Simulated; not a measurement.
# Ba2Na2O6B2, a composed functional: a self-consistent calculation at fixed positions

Program: an electronic-structure code (development build), plane waves with its own PAW datasets. The cell is a slab in vacuum. It was generated, and needn't be a real material.

## Input

Lengths are in Å, energies in eV and positions fractional. Keys for the starting density, mixing and convergence are left out.

```yaml
crystal:
  lattice:
    - [7.688237, 0.0, 0.0]
    - [1.415303, -5.357756, 0.0]
    - [0.0, 0.0, 20.65629788]
  atoms:
    - { symbol: Ba, position: [0.931694, 0.821366, 0.49788828] }
    - { symbol: Ba, position: [0.492813, 0.556407, 0.5265047] }
    - { symbol: Na, position: [0.2085, 0.188099, 0.51454479] }
    - { symbol: Na, position: [0.527852, 0.022826, 0.41423657] }
    - { symbol: O, position: [0.240115, 0.858861, 0.44156335] }
    - { symbol: O, position: [0.177062, 0.538701, 0.58386665] }
    - { symbol: O, position: [0.548151, 0.035957, 0.52900862] }
    - { symbol: O, position: [0.725307, 0.625747, 0.41149678] }
    - { symbol: O, position: [0.886941, 0.349784, 0.49426569] }
    - { symbol: O, position: [0.314181, 0.418551, 0.42125634] }
    - { symbol: B, position: [0.623817, 0.012078, 0.58850322] }
    - { symbol: B, position: [0.795677, 0.383886, 0.43465803] }
kpoints:
  mp_grid: { grid: [3, 4, 1], shift: [0.0, 0.5, 0.0] }
magnetization:
  spin_polarized: false
scf:
  occupations: { method: fermi_dirac }
  lower_state_search: "off"
hamiltonian:
  pseudopotentials: { kind: paw }
  xc: { exchange: { rpbe: 0.41, slater: 0.59 }, correlation: lda }
efield:
  axis: 3
  dipole_correction: true
basis:
  ecutwfc: 420
```

## Result

- Free energy: -18412.6664 eV per cell, -1534.3889 eV per atom (its zero depends on the PAW datasets)
- Energy extrapolated to zero smearing: -18412.5170 eV per cell
- Valence electrons: 80
- k-points at the start of the run: 6
- Spin: not polarised

Electrons near each atom are the smooth valence density's integral over a sphere (radii in Å: Ba 1.40, Na 1.40, O 0.95, B 1.15). The spheres may overlap, only waves up to 11 Å⁻¹ are summed, and the values aren't ionic charges.

| Atom | Electrons |
|---|---|
| Ba 1 | 7.37 |
| Ba 2 | 7.38 |
| Na 3 | 8.36 |
| Na 4 | 8.28 |
| O 5 | 5.36 |
| O 6 | 5.39 |
| O 7 | 5.80 |
| O 8 | 5.72 |
| O 9 | 5.74 |
| O 10 | 5.30 |
| B 11 | 3.31 |
| B 12 | 4.02 |

Long-wave Fourier components of the smooth valence density, as its integral over the cell times exp(-iG·r), in electrons:

| h k l | d, Å | Re | Im |
|---|---|---|---|
| 0 0 1 | 20.656 | -73.9 | -6.15 |
| 0 0 2 | 10.328 | 57.3 | 10.3 |
| 1 0 0 | 7.433 | -9.08 | -4.94 |
| 1 0 1 | 6.994 | 9.75 | 8.11 |
| 1 0 -1 | 6.994 | 5.18 | 1.34 |
| 0 0 3 | 6.885 | -35.6 | -11.0 |
| 1 0 2 | 6.033 | -6.88 | -9.39 |
| 1 0 -2 | 6.033 | 0.60 | 1.31 |
| 0 1 0 | 5.358 | -0.84 | -0.30 |
| 0 1 1 | 5.186 | 1.47 | -0.52 |
| 0 1 -1 | 5.186 | -0.75 | 2.27 |
| 0 0 4 | 5.164 | 14.9 | 7.89 |
| 1 0 3 | 5.051 | 1.39 | 7.72 |
| 1 0 -3 | 5.051 | -6.30 | -2.16 |

This state isn't known to be the ground state.
